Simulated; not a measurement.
# F11Hf2VNa, PBE: a self-consistent calculation at fixed positions

Program: an electronic-structure code (development build), plane waves with its own PAW datasets. The cell is a slab in vacuum. It was generated, and needn't be a real material.

## Input

Lengths are in Å, energies in eV and positions fractional. Keys for the starting density, mixing and convergence are left out.

```yaml
crystal:
  lattice:
    - [7.895927, 0.0, 0.0]
    - [2.351065, -5.238279, 0.0]
    - [0.0, 0.0, 16.304031]
  atoms:
    - { symbol: F, position: [0.962006, 0.242203, 0.053042] }
    - { symbol: F, position: [0.230604, 0.941624, 0.192239] }
    - { symbol: Hf, position: [0.816159, 0.621754, 0.119208] }
    - { symbol: Hf, position: [0.337212, 0.600498, 0.131843] }
    - { symbol: V, position: [0.703788, 0.200341, 0.285039] }
    - { symbol: F, position: [0.596749, 0.601006, 0.121413] }
    - { symbol: F, position: [0.702948, 0.849767, 0.04064] }
    - { symbol: F, position: [0.341696, 0.841242, 0.04227] }
    - { symbol: F, position: [0.432127, 0.319473, 0.21176] }
    - { symbol: F, position: [0.84389, 0.387868, 0.231242] }
    - { symbol: F, position: [0.038007, 0.731691, 0.076916] }
    - { symbol: F, position: [0.136281, 0.459623, 0.184989] }
    - { symbol: Na, position: [0.149921, 0.204295, 0.273] }
    - { symbol: F, position: [0.394168, 0.286017, 0.037985] }
    - { symbol: F, position: [0.799218, 0.876982, 0.199229] }
kpoints:
  mp_grid: { grid: [3, 4, 1], shift: [0.0, 0.0, 0.0] }
magnetization:
  spin_polarized: false
scf:
  occupations: { method: fermi_dirac }
  lower_state_search: "off"
hamiltonian:
  pseudopotentials: { kind: paw }
  xc: pbe
basis:
  ecutwfc: 420
```

## Result

- Free energy: -44739.8329 eV per cell, -2982.6555 eV per atom (its zero depends on the PAW datasets)
- Energy extrapolated to zero smearing: -44739.5472 eV per cell
- Valence electrons: 151
- k-points at the start of the run: 7
- Spin: not polarised

Electrons near each atom are the smooth valence density's integral over a sphere (radii in Å: F 0.96, Hf 1.40, V 1.40, Na 1.40). The spheres may overlap, only waves up to 11 Å⁻¹ are summed, and the values aren't ionic charges.

| Atom | Electrons |
|---|---|
| F 1 | 6.57 |
| F 2 | 6.74 |
| Hf 3 | 25.03 |
| Hf 4 | 24.13 |
| V 5 | 11.66 |
| F 6 | 6.93 |
| F 7 | 6.81 |
| F 8 | 6.66 |
| F 9 | 6.74 |
| F 10 | 6.71 |
| F 11 | 6.68 |
| F 12 | 6.74 |
| Na 13 | 8.72 |
| F 14 | 6.56 |
| F 15 | 6.76 |

Long-wave Fourier components of the smooth valence density, as its integral over the cell times exp(-iG·r), in electrons:

| h k l | d, Å | Re | Im |
|---|---|---|---|
| 0 0 1 | 16.304 | 80.3 | -106 |
| 0 0 2 | 8.152 | -19.2 | -85.7 |
| 1 0 0 | 7.204 | 0.53 | 3.58 |
| 1 0 1 | 6.589 | 1.42 | -4.69 |
| 1 0 -1 | 6.589 | -5.57 | 0.12 |
| 0 0 3 | 5.435 | -31.2 | -25.3 |
| 1 1 0 | 5.422 | -1.89 | 0.01 |
| 1 0 2 | 5.398 | -8.19 | -1.43 |
| 1 0 -2 | 5.398 | -0.65 | -2.89 |
| 0 1 0 | 5.238 | -30.9 | 13.7 |
| 1 1 1 | 5.145 | -5.51 | -3.32 |
| 1 1 -1 | 5.145 | -7.28 | 0.33 |
| 0 1 1 | 4.987 | -20.3 | 52.7 |
| 0 1 -1 | 4.987 | -25.0 | 5.26 |

This state isn't known to be the ground state.
